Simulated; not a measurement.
# In2S6B2, a composed functional: a self-consistent calculation at fixed positions

Program: an electronic-structure code (development build), plane waves with its own PAW datasets. The cell is a known structure type with other elements put in, then strained and with its atoms displaced. It was generated, and needn't be a real material.

## Input

Lengths are in Å, energies in eV and positions fractional. Keys for the starting density, mixing and convergence are left out.

```yaml
crystal:
  lattice:
    - [2.833421, 4.96922, 0.023278]
    - [-2.896174, 5.00545, -0.01083]
    - [-2.838854, 1.688227, 6.192093]
  atoms:
    - { symbol: In, position: [0.026999, 0.966981, 0.995301] }
    - { symbol: In, position: [0.541826, 0.019389, 0.509761] }
    - { symbol: S, position: [0.914826, 0.815255, 0.723151] }
    - { symbol: S, position: [0.198815, 0.255523, 0.721451] }
    - { symbol: S, position: [0.522983, 0.453997, 0.778499] }
    - { symbol: S, position: [0.015136, 0.23374, 0.223106] }
    - { symbol: S, position: [0.718633, 0.821955, 0.260041] }
    - { symbol: S, position: [0.476846, 0.474914, 0.282878] }
    - { symbol: B, position: [0.247778, 0.512289, 0.754588] }
    - { symbol: B, position: [0.755347, 0.486398, 0.238798] }
kpoints:
  mp_grid: { grid: [2, 3, 2], shift: [0, 0, 0] }
magnetization:
  spin_polarized: false
scf:
  occupations: { method: fermi_dirac }
hamiltonian:
  pseudopotentials: { kind: paw }
  xc:
    exchange: pbe
    correlation: pbe
    exx: { coeff: 0.323, omega: 0.261 }
basis:
  ecutwfc: 420
```

## Result

The hybrid ran on the mesh above. Its free energy and density were then corrected to a 4×4×3 mesh, by adding the change that a PBE run showed between the two meshes.

- Free energy: -16931.4379 eV per cell, -1693.1438 eV per atom (its zero depends on the PAW datasets)
- Valence electrons: 68
- k-points at the start of the run: 8
- Spin: not polarised

Electrons near each atom are the smooth valence density's integral over a sphere (radii in Å: In 1.40, S 1.32, B 1.15). The spheres may overlap, only waves up to 11 Å⁻¹ are summed, and the values aren't ionic charges.

| Atom | Electrons |
|---|---|
| In 1 | 11.34 |
| In 2 | 11.90 |
| S 3 | 5.95 |
| S 4 | 5.66 |
| S 5 | 6.01 |
| S 6 | 5.89 |
| S 7 | 5.53 |
| S 8 | 5.88 |
| B 9 | 4.32 |
| B 10 | 4.05 |

Long-wave Fourier components of the smooth valence density, as its integral over the cell times exp(-iG·r), in electrons:

| h k l | d, Å | Re | Im |
|---|---|---|---|
| 0 0 1 | 6.207 | -1.08 | 0.94 |
| 1 1 0 | 4.814 | 0.48 | 5.96 |
| 0 1 1 | 4.814 | -0.29 | 2.48 |
| 1 0 0 | 4.789 | 0.26 | 2.90 |
| 0 1 0 | 4.418 | 10.7 | -1.81 |
| 1 1 1 | 4.401 | 9.93 | -5.19 |
| 1 0 -1 | 4.344 | 10.5 | -4.87 |
| 1 0 1 | 3.408 | 22.4 | -2.51 |
| 1 1 -1 | 3.398 | 24.0 | -3.50 |
| 0 1 2 | 3.390 | 20.9 | -0.66 |
| 0 0 2 | 3.103 | -3.51 | -0.98 |
| 0 1 -1 | 2.999 | -0.31 | 1.54 |
| 1 1 2 | 2.988 | 0.05 | 5.90 |
| 1 0 -2 | 2.958 | 0.34 | 2.11 |

This state isn't known to be the ground state.
